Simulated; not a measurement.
# O10Sr2CsTa3, r2SCAN: a self-consistent calculation at fixed positions

Program: an electronic-structure code (development build), plane waves with its own PAW datasets. The cell is strained, with displaced atoms. It was generated, and needn't be a real material.

## Input

Lengths are in Å, energies in eV and positions fractional. Keys for the starting density, mixing and convergence are left out.

```yaml
crystal:
  lattice:
    - [3.926809, -0.019089, -0.023937]
    - [-0.019089, 3.96034, 0.001659]
    - [-0.095377, 0.006609, 15.773901]
  atoms:
    - { symbol: O, position: [0.995655, 0.498468, 0.254042] }
    - { symbol: O, position: [0.524511, 0.995445, 0.256463] }
    - { symbol: O, position: [0.991299, 0.49787, 0.744642] }
    - { symbol: O, position: [0.49773, 0.00719, 0.739876] }
    - { symbol: Sr, position: [0.503674, 0.496691, 0.141479] }
    - { symbol: Sr, position: [0.505218, 0.495875, 0.860352] }
    - { symbol: O, position: [0.006367, 0.007321, 0.399965] }
    - { symbol: O, position: [0.015219, 0.022417, 0.603972] }
    - { symbol: Cs, position: [0.520406, 0.495871, 0.497955] }
    - { symbol: Ta, position: [0.00384, 0.99908, 0.281945] }
    - { symbol: Ta, position: [0.997884, 0.022053, 0.71962] }
    - { symbol: O, position: [0.007371, 0.999505, 0.129103] }
    - { symbol: O, position: [0.010966, 0.003076, 0.881658] }
    - { symbol: O, position: [0.965617, 0.50065, 0.003331] }
    - { symbol: O, position: [0.504015, 0.022415, 0.001252] }
    - { symbol: Ta, position: [0.010983, 0.006552, 0.996213] }
kpoints:
  mp_grid: { grid: [5, 5, 2], shift: [0.0, 0.5, 0.0] }
magnetization:
  spin_polarized: false
scf:
  occupations: { method: cold, width: 0.148 }
  lower_state_search: "off"
hamiltonian:
  pseudopotentials: { kind: paw }
  xc: r2scan
basis:
  ecutwfc: 500
```

## Result

- Free energy: -48339.0266 eV per cell, -3021.1892 eV per atom (its zero depends on the PAW datasets)
- Energy extrapolated to zero smearing: -48339.0266 eV per cell
- Valence electrons: 128
- k-points at the start of the run: 26
- Spin: not polarised

Electrons near each atom are the smooth valence density's integral over a sphere (radii in Å: O 0.95, Sr 1.40, Cs 1.40, Ta 1.40). The spheres may overlap, only waves up to 11 Å⁻¹ are summed, and the values aren't ionic charges.

| Atom | Electrons |
|---|---|
| O 1 | 5.80 |
| O 2 | 5.83 |
| O 3 | 5.82 |
| O 4 | 5.82 |
| Sr 5 | 8.02 |
| Sr 6 | 8.01 |
| O 7 | 5.68 |
| O 8 | 5.69 |
| Cs 9 | 6.69 |
| Ta 10 | 11.72 |
| Ta 11 | 11.88 |
| O 12 | 5.71 |
| O 13 | 5.85 |
| O 14 | 5.83 |
| O 15 | 5.86 |
| Ta 16 | 12.19 |

Long-wave Fourier components of the smooth valence density, as the integral over the cell of the density times exp(-iG·r), in electrons:

| h k l | d, Å | Re | Im |
|---|---|---|---|
| 0 0 1 | 15.773 | 21.1 | -0.29 |
| 0 0 2 | 7.886 | -13.6 | 0.09 |
| 0 0 3 | 5.258 | 11.7 | 0.67 |
| 0 1 0 | 3.960 | 28.7 | -3.84 |
| 0 0 4 | 3.943 | 24.9 | 2.98 |
| 1 0 0 | 3.926 | 28.7 | 1.37 |
| 0 1 1 | 3.842 | 2.68 | -0.08 |
| 0 1 -1 | 3.840 | -1.24 | -0.29 |
| 1 0 -1 | 3.821 | 0.32 | 0.44 |
| 1 0 1 | 3.799 | 1.70 | 0.43 |
| 0 1 2 | 3.540 | -5.85 | 0.18 |
| 0 1 -2 | 3.538 | -4.35 | -0.52 |
| 1 0 -2 | 3.532 | -5.22 | -0.46 |
| 1 0 2 | 3.498 | -5.38 | 0.20 |

This state isn't known to be the ground state.
